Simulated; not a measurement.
# CaTiO3, r2SCANh: a self-consistent calculation at fixed positions

Program: an electronic-structure code (development build), plane waves with its own PAW datasets. The cell matches entry 1011210 of the Crystallography Open Database, at 1.038 times its volume per atom.

## Input

Lengths are in Å, energies in eV and positions fractional. Keys for the starting density, mixing and convergence are left out.

```yaml
crystal:
  lattice:
    - [2.68406837, 2.71646753, 0.0]
    - [2.68406837, -2.71646753, 0.0]
    - [0.0, 0.0, -3.82411401]
  atoms:
    - { symbol: Ca, position: [0.5, 0.5, 0.0] }
    - { symbol: Ti, position: [0.0, 0.0, 0.5], spin: 1.0 }
    - { symbol: O, position: [0.0, 0.0, 0.0] }
    - { symbol: O, position: [0.5, 0.0, 0.5] }
    - { symbol: O, position: [0.0, 0.5, 0.5] }
kpoints:
  mp_grid: { grid: [3, 3, 3], shift: [0, 0, 0] }
magnetization:
  spin_polarized: true
scf:
  occupations: { method: cold, width: 0.0128 }
hamiltonian:
  pseudopotentials: { kind: paw }
  xc: r2scanh
basis:
  ecutwfc: 500
```

## Result

The hybrid ran on the mesh above. Its free energy and density were then corrected to a 5×5×5 mesh, by adding the change that an r2SCAN run showed between the two meshes.

- Free energy: -6039.7970 eV per cell, -1207.9594 eV per atom (its zero depends on the PAW datasets)
- Valence electrons: 40
- k-points at the start of the run: 8
- Spin: collinear, with every site's spin moment under 0.01 μB

Electrons near each atom are the smooth valence density's integral over a sphere (radii in Å: Ca 1.40, Ti 1.40, O 0.95). The spheres may overlap, only waves up to 11 Å⁻¹ are summed, and the values aren't ionic charges.

| Atom | Electrons |
|---|---|
| Ca 1 | 8.33 |
| Ti 2 | 12.42 |
| O 3 | 5.82 |
| O 4 | 5.82 |
| O 5 | 5.82 |

Long-wave Fourier components of the smooth valence density, as the integral over the cell of the density times exp(-iG·r), in electrons:

| h k l | d, Å | Re | Im |
|---|---|---|---|
| 0 0 1 | 3.824 | -6.87 | 0.00 |
| 0 1 0 | 3.818 | 6.87 | 0.00 |
| 1 0 0 | 3.818 | 6.87 | 0.00 |
| 1 -1 0 | 2.716 | 7.40 | 0.00 |
| 0 1 1 | 2.702 | -7.36 | 0.00 |
| 0 1 -1 | 2.702 | -7.36 | 0.00 |
| 1 0 1 | 2.702 | -7.36 | 0.00 |
| 1 0 -1 | 2.702 | -7.36 | 0.00 |
| 1 1 0 | 2.684 | 7.32 | 0.00 |
| 1 -1 1 | 2.215 | 9.24 | 0.00 |
| 1 -1 -1 | 2.215 | 9.24 | 0.00 |
| 1 1 1 | 2.197 | 9.15 | 0.00 |
| 1 1 -1 | 2.197 | 9.15 | 0.00 |
| 0 0 2 | 1.912 | 16.4 | 0.00 |

This state isn't known to be the ground state. A hybrid can settle in a wrong state on a partly filled d or f shell, so these values are doubtful.
